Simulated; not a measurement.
# CH4, PBE: a self-consistent calculation at fixed positions

Program: an electronic-structure code (development build), plane waves with its own PAW datasets. The system is an isolated atom, molecule or cluster in a periodic box.

## Input

Lengths are in Å, energies in eV and positions fractional. Keys for the starting density, mixing and convergence are left out.

```yaml
crystal:
  lattice:
    - [12.662656, 0.0, 0.0]
    - [0.0, 12.714483, 0.0]
    - [0.0, 0.0, 12.661292]
  atoms:
    - { symbol: C, position: [0.492797647, 0.519463551, 0.488251281] }
    - { symbol: H, position: [0.513393124, 0.434370972, 0.455389701] }
    - { symbol: H, position: [0.563851174, 0.565629028, 0.488209231] }
    - { symbol: H, position: [0.436148826, 0.558013572, 0.436195799] }
    - { symbol: H, position: [0.4621717, 0.507456728, 0.563804201] }
kpoints:
  mp_grid: { grid: [1, 1, 1], shift: [0.0, 0.0, 0.0] }
magnetization:
  spin_polarized: false
scf:
  occupations: { method: cold, width: 0.0671 }
  lower_state_search: "off"
hamiltonian:
  pseudopotentials: { kind: paw }
  xc: pbe
total_charge: 1
basis:
  ecutwfc: 420
```

## Result

- Free energy: -303.1450 eV per cell, -60.6290 eV per atom (its zero depends on the PAW datasets)
- Energy extrapolated to zero smearing: -303.1378 eV per cell
- Valence electrons: 7
- k-points at the start of the run: 1
- Spin: not polarised

Electrons near each atom are the smooth valence density's integral over a sphere (radii in Å: C 1.06, H 0.66). The spheres may overlap, only waves up to 11 Å⁻¹ are summed, and the values aren't ionic charges.

| Atom | Electrons |
|---|---|
| C 1 | 4.37 |
| H 2 | 0.62 |
| H 3 | 0.81 |
| H 4 | 0.79 |
| H 5 | 0.87 |

Long-wave Fourier components of the smooth valence density, as its integral over the cell times exp(-iG·r), in electrons:

| h k l | d, Å | Re | Im |
|---|---|---|---|
| 0 1 0 | 12.714 | -6.64 | 0.80 |
| 1 0 0 | 12.663 | -6.68 | -0.30 |
| 0 0 1 | 12.661 | -6.67 | -0.53 |
| 1 1 0 | 8.972 | 6.38 | -0.45 |
| 1 -1 0 | 8.972 | 6.31 | 1.04 |
| 0 1 1 | 8.972 | 6.42 | -0.29 |
| 0 1 -1 | 8.972 | 6.25 | -1.24 |
| 1 0 1 | 8.953 | 6.37 | 0.76 |
| 1 0 -1 | 8.953 | 6.40 | -0.23 |
| 1 1 1 | 7.321 | -6.15 | -0.03 |
| 1 1 -1 | 7.321 | -6.02 | 0.93 |
| 1 -1 1 | 7.321 | -5.94 | -1.39 |
| 1 -1 -1 | 7.321 | -6.12 | -0.56 |
| 0 2 0 | 6.357 | 5.66 | -1.44 |

This state isn't known to be the ground state.
